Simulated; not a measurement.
# NiRhI6, a composed functional: a self-consistent calculation at fixed positions

Program: an electronic-structure code (development build), plane waves with its own PAW datasets. The cell is a crystal's, with a point defect. It was generated, and needn't be a real material.

## Input

Lengths are in Å, energies in eV and positions fractional. Keys for the starting density, mixing and convergence are left out.

```yaml
crystal:
  lattice:
    - [7.457096, 0.01118, 0.02639]
    - [-3.718866, 6.445613, -0.000369]
    - [0.018542, -4.286769, 7.035559]
  atoms:
    - { symbol: Ni, position: [0.008184, 0.994606, 0.992632] }
    - { symbol: Rh, position: [0.511533, 0.002053, 0.497194] }
    - { symbol: I, position: [0.27839, 0.164573, 0.735367] }
    - { symbol: I, position: [0.584586, 0.857211, 0.733901] }
    - { symbol: I, position: [0.893351, 0.462957, 0.733245] }
    - { symbol: I, position: [0.72097, 0.820127, 0.253409] }
    - { symbol: I, position: [0.423138, 0.157406, 0.27692] }
    - { symbol: I, position: [0.11674, 0.5587, 0.275549] }
kpoints:
  mp_grid: { grid: [3, 3, 3], shift: [0.0, 0.0, 0.0] }
magnetization:
  spin_polarized: false
scf:
  occupations: { method: fermi_dirac }
  lower_state_search: "off"
hamiltonian:
  pseudopotentials: { kind: paw }
  xc: { exchange: { pbe: 0.42, slater: 0.58 }, correlation: pbe }
basis:
  ecutwfc: 420
```

## Result

- Free energy: -56400.7222 eV per cell, -7050.0903 eV per atom (its zero depends on the PAW datasets)
- Energy extrapolated to zero smearing: -56400.4616 eV per cell
- Valence electrons: 137
- k-points at the start of the run: 14
- Spin: not polarised

Electrons near each atom are the smooth valence density's integral over a sphere (radii in Å: Ni 1.38, Rh 1.40, I 1.40). The spheres may overlap, only waves up to 11 Å⁻¹ are summed, and the values aren't ionic charges.

| Atom | Electrons |
|---|---|
| Ni 1 | 16.73 |
| Rh 2 | 15.92 |
| I 3 | 14.92 |
| I 4 | 14.94 |
| I 5 | 14.93 |
| I 6 | 14.92 |
| I 7 | 14.94 |
| I 8 | 14.92 |

Long-wave Fourier components of the smooth valence density, as its integral over the cell times exp(-iG·r), in electrons:

| h k l | d, Å | Re | Im |
|---|---|---|---|
| 0 0 1 | 7.044 | -8.47 | 0.70 |
| 1 0 0 | 6.196 | -6.96 | 0.13 |
| 0 1 -1 | 6.163 | -8.80 | -0.14 |
| 1 -1 0 | 6.160 | -6.02 | -2.64 |
| 0 1 0 | 5.516 | 33.6 | 2.10 |
| 1 -1 1 | 5.514 | 34.0 | -0.96 |
| 1 0 -1 | 5.495 | 35.3 | -1.87 |
| 1 0 1 | 4.107 | 25.2 | 1.77 |
| 0 1 -2 | 4.079 | 24.1 | -2.06 |
| 1 -1 -1 | 4.078 | 29.5 | -0.69 |
| 1 1 -1 | 3.730 | -3.93 | -0.73 |
| 2 -1 0 | 3.728 | -10.5 | -2.88 |
| 1 -2 1 | 3.721 | -7.33 | -1.84 |
| 0 1 1 | 3.542 | 11.4 | 3.39 |

This state isn't known to be the ground state.
